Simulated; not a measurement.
# AuSb2, a composed functional: a self-consistent calculation at fixed positions

Program: an electronic-structure code (development build), plane waves with its own PAW datasets. The cell is strained, with displaced atoms. It was generated, and needn't be a real material.

## Input

Lengths are in Å, energies in eV and positions fractional. Keys for the starting density, mixing and convergence are left out.

```yaml
crystal:
  lattice:
    - [-0.000827, 3.292874, 3.283873]
    - [3.281687, 0.001591, 3.281456]
    - [3.285356, 3.294125, -0.002078]
  atoms:
    - { symbol: Au, position: [0.995284, 0.023631, 0.027487] }
    - { symbol: Sb, position: [0.301925, 0.298902, 0.175406] }
    - { symbol: Sb, position: [0.777776, 0.687177, 0.746148] }
kpoints:
  mp_grid: { grid: [5, 5, 5], shift: [0.5, 0.0, 0.5] }
magnetization:
  spin_polarized: false
scf:
  occupations: { method: fermi_dirac, width: 0.0116 }
  lower_state_search: "off"
hamiltonian:
  pseudopotentials: { kind: paw }
  xc: { exchange: { rpw86: 0.72, rpbe: 0.28 }, correlation: lda }
basis:
  ecutwfc: 420
```

## Result

- Free energy: -26463.7865 eV per cell, -8821.2622 eV per atom (its zero depends on the PAW datasets)
- Energy extrapolated to zero smearing: -26463.7858 eV per cell
- Valence electrons: 49
- k-points at the start of the run: 63
- Spin: not polarised

Electrons near each atom are the smooth valence density's integral over a sphere (radii in Å: Au 1.40, Sb 1.40). The spheres may overlap, only waves up to 11 Å⁻¹ are summed, and the values aren't ionic charges.

| Atom | Electrons |
|---|---|
| Au 1 | 18.14 |
| Sb 2 | 13.25 |
| Sb 3 | 13.28 |

Long-wave Fourier components of the smooth valence density, as its integral over the cell times exp(-iG·r), in electrons:

| h k l | d, Å | Re | Im |
|---|---|---|---|
| 0 0 1 | 3.798 | 18.2 | -1.24 |
| 1 0 0 | 3.796 | 12.4 | 0.80 |
| 1 1 1 | 3.795 | 17.6 | -3.81 |
| 0 1 0 | 3.792 | 6.60 | -2.37 |
| 1 0 1 | 3.293 | -6.40 | -1.72 |
| 0 1 1 | 3.284 | -6.19 | -9.40 |
| 1 1 0 | 3.284 | -4.50 | 2.07 |
| 1 1 2 | 2.326 | 21.3 | -0.07 |
| 2 1 1 | 2.325 | 21.7 | -5.11 |
| 0 1 -1 | 2.325 | 20.3 | -2.11 |
| 1 -1 0 | 2.324 | 21.6 | -2.25 |
| 1 0 -1 | 2.324 | 20.4 | -4.51 |
| 1 2 1 | 2.320 | 19.7 | -2.84 |
| 1 0 2 | 1.985 | 2.50 | -3.17 |

This state isn't known to be the ground state.
